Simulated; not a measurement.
# BaRhAg2S4, a composed functional +U: a self-consistent calculation at fixed positions

Program: an electronic-structure code (development build), plane waves with its own PAW datasets. The cell is a known structure type with other elements put in, at an estimated volume. It was generated, and needn't be a real material.

## Input

Lengths are in Å, energies in eV and positions fractional. Keys for the starting density, mixing and convergence are left out.

```yaml
crystal:
  lattice:
    - [-3.520054, 4.009019, 3.385218]
    - [3.520054, -4.009019, 3.385218]
    - [3.520054, 4.009019, -3.385218]
  atoms:
    - { symbol: Ba, position: [0.0, 0.0, 0.0] }
    - { symbol: Rh, position: [0.5, 0.0, 0.5] }
    - { symbol: Ag, position: [0.2041, 0.5, 0.7041] }
    - { symbol: Ag, position: [0.7959, 0.5, 0.2959] }
    - { symbol: S, position: [0.5335, 0.3959, 0.5262] }
    - { symbol: S, position: [0.8697, 0.0073, 0.4738] }
    - { symbol: S, position: [0.4665, 0.9927, 0.8624] }
    - { symbol: S, position: [0.1303, 0.6041, 0.1376] }
kpoints:
  mp_grid: { grid: [4, 4, 4], shift: [0.0, 0.0, 0.0] }
magnetization:
  spin_polarized: false
scf:
  occupations: { method: gaussian, width: 0.1706 }
  lower_state_search: "off"
hamiltonian:
  pseudopotentials: { kind: paw }
  xc: { exchange: r2scan, correlation: pbe }
  hubbard:
    projectors: all-electron-ortho-atomic
    sites: [{ species: Ag, l: d, u_eff: 7.92 }]
basis:
  ecutwfc: 500
```

## Result

- Free energy: -31213.1224 eV per cell, -3901.6403 eV per atom (its zero depends on the PAW datasets)
- Energy extrapolated to zero smearing: -31213.0533 eV per cell
- Valence electrons: 89
- k-points at the start of the run: 18
- Spin: not polarised

Electrons near each atom are the smooth valence density's integral over a sphere (radii in Å: Ba 1.40, Rh 1.40, Ag 1.40, S 1.32). The spheres may overlap, only waves up to 11 Å⁻¹ are summed, and the values aren't ionic charges.

| Atom | Electrons |
|---|---|
| Ba 1 | 7.33 |
| Rh 2 | 16.14 |
| Ag 3 | 18.08 |
| Ag 4 | 18.08 |
| S 5 | 5.34 |
| S 6 | 5.34 |
| S 7 | 5.34 |
| S 8 | 5.34 |

Eigenvalues of the Hubbard occupation matrices (for one spin):

- Ag 3 4d: 0.97 0.99 0.99 1.00 1.00
- Ag 4 4d: 0.97 0.99 0.99 1.00 1.00

Long-wave Fourier components of the smooth valence density, as its integral over the cell times exp(-iG·r), in electrons:

| h k l | d, Å | Re | Im |
|---|---|---|---|
| 0 0 1 | 5.290 | -20.2 | 0.00 |
| 1 -1 0 | 5.290 | -20.2 | 0.00 |
| 0 1 -1 | 5.173 | -1.08 | 0.00 |
| 1 0 0 | 5.173 | -1.08 | 0.00 |
| 0 1 0 | 4.880 | -10.1 | 0.00 |
| 1 0 -1 | 4.880 | -10.1 | 0.00 |
| 1 -1 1 | 4.009 | -15.0 | 0.00 |
| 1 -1 -1 | 3.520 | 34.1 | 0.00 |
| 1 1 -1 | 3.385 | 32.8 | 0.00 |
| 0 1 -2 | 3.098 | 35.6 | -8.53 |
| 1 0 1 | 3.098 | 35.6 | -8.53 |
| 1 -2 1 | 3.098 | 35.6 | -8.53 |
| 2 -1 0 | 3.098 | 35.6 | 8.53 |
| 0 1 1 | 2.910 | 1.07 | 5.39 |

This state isn't known to be the ground state.
